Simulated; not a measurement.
# As2In2Eu, PBE +U: a self-consistent calculation at fixed positions

Program: an electronic-structure code (development build), plane waves with its own PAW datasets. The cell is a crystal's, with a point defect. It was generated, and needn't be a real material.

## Input

Lengths are in Å, energies in eV and positions fractional. Keys for the starting density, mixing and convergence are left out.

```yaml
crystal:
  lattice:
    - [2.369766, 3.715245, 0.047043]
    - [-2.064699, 3.539115, 0.135036]
    - [-0.285478, -2.19855, 8.830878]
  atoms:
    - { symbol: As, position: [0.52349, 0.491045, 0.504385] }
    - { symbol: In, position: [0.720168, 0.705201, 0.127575] }
    - { symbol: In, position: [0.296189, 0.284925, 0.882659] }
    - { symbol: As, position: [0.070111, 0.083612, 0.273793] }
    - { symbol: Eu, position: [0.924189, 0.903807, 0.719839] }
kpoints:
  mp_grid: { grid: [5, 5, 2], shift: [0.0, 0.0, 0.0] }
magnetization:
  spin_polarized: false
scf:
  occupations: { method: fermi_dirac }
hamiltonian:
  pseudopotentials: { kind: paw }
  xc: pbe
  hubbard:
    projectors: all-electron-ortho-atomic
    sites: [{ species: In, l: d, u_eff: 6.96 }]
basis:
  ecutwfc: 420
```

## Result

- Free energy: -29666.8881 eV per cell, -5933.3776 eV per atom (its zero depends on the PAW datasets)
- Energy extrapolated to zero smearing: -29666.4449 eV per cell
- Valence electrons: 73
- k-points at the start of the run: 26
- Spin: not polarised

Electrons near each atom are the smooth valence density's integral over a sphere (radii in Å: As 1.40, In 1.40, Eu 1.40). The spheres may overlap, only waves up to 11 Å⁻¹ are summed, and the values aren't ionic charges.

| Atom | Electrons |
|---|---|
| As 1 | 13.75 |
| In 2 | 11.40 |
| In 3 | 11.58 |
| As 4 | 13.77 |
| Eu 5 | 14.83 |

Eigenvalues of the Hubbard occupation matrices (for one spin):

- In 2 4d: 1.00 1.00 1.00 1.00 1.00
- In 3 4d: 1.00 1.00 1.00 1.00 1.00

Long-wave Fourier components of the smooth valence density, as the integral over the cell of the density times exp(-iG·r), in electrons:

| h k l | d, Å | Re | Im |
|---|---|---|---|
| 0 0 1 | 8.877 | -2.02 | 1.15 |
| 0 0 2 | 4.439 | -10.5 | -1.78 |
| 1 0 0 | 3.871 | 5.02 | 2.32 |
| 1 0 -1 | 3.770 | 2.75 | -1.10 |
| 0 1 0 | 3.636 | 3.28 | -0.08 |
| 1 1 -1 | 3.557 | 0.23 | 1.33 |
| 1 1 0 | 3.535 | 7.28 | -0.18 |
| 0 1 -1 | 3.456 | 4.88 | 0.42 |
| 1 0 1 | 3.362 | 6.50 | -3.22 |
| 0 1 1 | 3.280 | 4.70 | -0.72 |
| 1 0 -2 | 3.172 | -46.1 | 1.24 |
| 1 1 -2 | 3.109 | 1.53 | -0.11 |
| 1 1 1 | 3.066 | -43.1 | 0.36 |
| 0 0 3 | 2.959 | -10.5 | 2.68 |

This state isn't known to be the ground state. Spin polarisation was switched off, and a magnetic state may lie much lower.
